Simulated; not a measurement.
# NiO2H2, PBE: a self-consistent calculation at fixed positions

Program: an electronic-structure code (development build), plane waves with its own PAW datasets. The system is an isolated atom, molecule or cluster in a periodic box.

## Input

Lengths are in Å, energies in eV and positions fractional. Keys for the starting density, mixing and convergence are left out.

```yaml
crystal:
  lattice:
    - [12.245418, 0.0, 0.0]
    - [0.0, 12.12321, 0.0]
    - [0.0, 0.0, 12.414332]
  atoms:
    - { symbol: Ni, position: [0.517326101, 0.539350744, 0.5221117] }
    - { symbol: O, position: [0.615947808, 0.465735393, 0.622175683] }
    - { symbol: H, position: [0.616963933, 0.38689724, 0.614789738] }
    - { symbol: O, position: [0.421315053, 0.61310276, 0.426194832] }
    - { symbol: H, position: [0.383036067, 0.56549332, 0.377824317] }
kpoints:
  mp_grid: { grid: [1, 1, 1], shift: [0.0, 0.0, 0.0] }
magnetization:
  spin_polarized: false
scf:
  occupations: { method: fermi_dirac }
  lower_state_search: "off"
hamiltonian:
  pseudopotentials: { kind: paw }
  xc: pbe
basis:
  ecutwfc: 420
```

## Result

- Free energy: -7002.3378 eV per cell, -1400.4676 eV per atom (its zero depends on the PAW datasets)
- Energy extrapolated to zero smearing: -7002.1669 eV per cell
- Valence electrons: 32
- k-points at the start of the run: 1
- Spin: not polarised

Electrons near each atom are the smooth valence density's integral over a sphere (radii in Å: Ni 1.38, O 0.95, H 0.66). The spheres may overlap, only waves up to 11 Å⁻¹ are summed, and the values aren't ionic charges.

| Atom | Electrons |
|---|---|
| Ni 1 | 17.31 |
| O 2 | 5.70 |
| H 3 | 1.07 |
| O 4 | 5.72 |
| H 5 | 1.08 |

Long-wave Fourier components of the smooth valence density, as its integral over the cell times exp(-iG·r), in electrons:

| h k l | d, Å | Re | Im |
|---|---|---|---|
| 0 0 1 | 12.414 | -28.3 | 3.93 |
| 1 0 0 | 12.245 | -28.5 | 3.08 |
| 0 1 0 | 12.123 | -28.9 | 6.80 |
| 1 0 1 | 8.718 | 20.6 | -5.22 |
| 1 0 -1 | 8.718 | 30.6 | 0.91 |
| 0 1 1 | 8.674 | 28.3 | -10.9 |
| 0 1 -1 | 8.674 | 23.0 | -2.30 |
| 1 1 0 | 8.615 | 28.6 | -10.1 |
| 1 -1 0 | 8.615 | 23.0 | 3.00 |
| 1 1 1 | 7.078 | -23.1 | 12.0 |
| 1 1 -1 | 7.078 | -27.9 | 5.70 |
| 1 -1 1 | 7.078 | -14.6 | -0.07 |
| 1 -1 -1 | 7.078 | -27.5 | -7.36 |
| 0 0 2 | 6.207 | 19.6 | -5.62 |

This state isn't known to be the ground state.
